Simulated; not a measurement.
# Rh2As, a composed functional: a self-consistent calculation at fixed positions

Program: an electronic-structure code (development build), plane waves with its own PAW datasets. The cell is a known structure type with other elements put in, then strained and with its atoms displaced. It was generated, and needn't be a real material.

## Input

Lengths are in Å, energies in eV and positions fractional. Keys for the starting density, mixing and convergence are left out.

```yaml
crystal:
  lattice:
    - [0.001027, 2.882126, 2.882371]
    - [2.883698, -0.018258, 2.901655]
    - [2.862217, 2.87993, 0.003223]
  atoms:
    - { symbol: Rh, position: [0.26034, 0.230936, 0.305613] }
    - { symbol: Rh, position: [0.74431, 0.718212, 0.802248] }
    - { symbol: As, position: [0.044132, 0.016307, 0.960595] }
kpoints:
  mp_grid: { grid: [5, 5, 5], shift: [0.0, 0.5, 0.0] }
magnetization:
  spin_polarized: false
scf:
  occupations: { method: fermi_dirac, width: 0.0158 }
  lower_state_search: "off"
hamiltonian:
  pseudopotentials: { kind: paw }
  xc: { exchange: { slater: 0.62, b88: 0.38 }, correlation: pbe }
basis:
  ecutwfc: 420
```

## Result

- Free energy: -17389.3983 eV per cell, -5796.4661 eV per atom (its zero depends on the PAW datasets)
- Energy extrapolated to zero smearing: -17389.3974 eV per cell
- Valence electrons: 49
- k-points at the start of the run: 63
- Spin: not polarised

Electrons near each atom are the smooth valence density's integral over a sphere (radii in Å: Rh 1.40, As 1.40). The spheres may overlap, only waves up to 11 Å⁻¹ are summed, and the values aren't ionic charges.

| Atom | Electrons |
|---|---|
| Rh 1 | 16.47 |
| Rh 2 | 16.41 |
| As 3 | 14.84 |

Long-wave Fourier components of the smooth valence density, as the integral over the cell of the density times exp(-iG·r), in electrons:

| h k l | d, Å | Re | Im |
|---|---|---|---|
| 0 1 0 | 3.353 | 9.68 | -1.24 |
| 1 1 1 | 3.325 | 12.8 | -1.85 |
| 1 0 0 | 3.324 | 9.02 | -2.88 |
| 0 0 1 | 3.320 | 10.0 | 2.68 |
| 1 1 0 | 2.890 | -11.3 | -6.68 |
| 1 0 1 | 2.890 | -9.58 | 6.89 |
| 0 1 1 | 2.872 | -10.6 | 5.11 |
| 0 1 -1 | 2.049 | 19.0 | 4.11 |
| 1 2 1 | 2.045 | 20.7 | -2.16 |
| 1 -1 0 | 2.045 | 20.7 | -3.66 |
| 2 1 1 | 2.038 | 19.9 | -5.69 |
| 1 1 2 | 2.030 | 18.8 | -6.04 |
| 1 0 -1 | 2.030 | 19.1 | 0.71 |
| 1 2 0 | 1.749 | 6.68 | -2.51 |

This state isn't known to be the ground state.
